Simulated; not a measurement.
# P2K4Be, PBE: a self-consistent calculation at fixed positions

Program: an electronic-structure code (development build), plane waves with its own PAW datasets. The cell matches entry 8104383 of the Crystallography Open Database, at 1.005 times its volume per atom.

## Input

Lengths are in Å, energies in eV and positions fractional. Keys for the starting density, mixing and convergence are left out.

```yaml
crystal:
  lattice:
    - [5.596797, 0.0, 0.0]
    - [-2.798399, 4.846969, 0.0]
    - [0.0, -3.231309, 8.390519]
  atoms:
    - { symbol: P, position: [0.07885, 0.1577, 0.23655] }
    - { symbol: P, position: [0.92115, 0.8423, 0.76345] }
    - { symbol: K, position: [0.37662, 0.75324, 0.12986] }
    - { symbol: K, position: [0.62338, 0.24676, 0.87014] }
    - { symbol: K, position: [0.20862, 0.41724, 0.62586] }
    - { symbol: K, position: [0.79138, 0.58276, 0.37414] }
    - { symbol: Be, position: [0.0, 0.0, 0.0] }
kpoints:
  mp_grid: { grid: [4, 4, 2], shift: [0.0, 0.0, 0.0] }
magnetization:
  spin_polarized: false
scf:
  occupations: { method: fermi_dirac }
  lower_state_search: "off"
hamiltonian:
  pseudopotentials: { kind: paw }
  xc: pbe
basis:
  ecutwfc: 420
```

## Result

- Free energy: -7758.0302 eV per cell, -1108.2900 eV per atom (its zero depends on the PAW datasets)
- Energy extrapolated to zero smearing: -7758.0296 eV per cell
- Valence electrons: 48
- k-points at the start of the run: 14
- Spin: not polarised

Electrons near each atom are the smooth valence density's integral over a sphere (radii in Å: P 1.39, K 1.40, Be 1.31). The spheres may overlap, only waves up to 11 Å⁻¹ are summed, and the values aren't ionic charges.

| Atom | Electrons |
|---|---|
| P 1 | 4.46 |
| P 2 | 4.46 |
| K 3 | 7.85 |
| K 4 | 7.85 |
| K 5 | 7.84 |
| K 6 | 7.84 |
| Be 7 | 2.19 |

Long-wave Fourier components of the smooth valence density, as its integral over the cell times exp(-iG·r), in electrons:

| h k l | d, Å | Re | Im |
|---|---|---|---|
| 0 0 1 | 8.390 | 2.23 | 0.00 |
| 0 1 -1 | 4.760 | 1.47 | 0.00 |
| 1 0 0 | 4.760 | 1.47 | 0.00 |
| 1 -1 0 | 4.760 | 1.47 | 0.00 |
| 0 1 0 | 4.523 | -6.31 | 0.00 |
| 1 0 -1 | 4.523 | -6.31 | 0.00 |
| 1 -1 1 | 4.523 | -6.31 | 0.00 |
| 0 0 2 | 4.195 | -6.44 | 0.00 |
| 1 0 1 | 3.840 | -7.41 | 0.00 |
| 0 1 -2 | 3.840 | -7.41 | 0.00 |
| 1 -1 -1 | 3.840 | -7.41 | 0.00 |
| 1 0 -2 | 3.492 | 16.4 | 0.00 |
| 0 1 1 | 3.492 | 16.4 | 0.00 |
| 1 -1 2 | 3.492 | 16.4 | 0.00 |

This state isn't known to be the ground state.
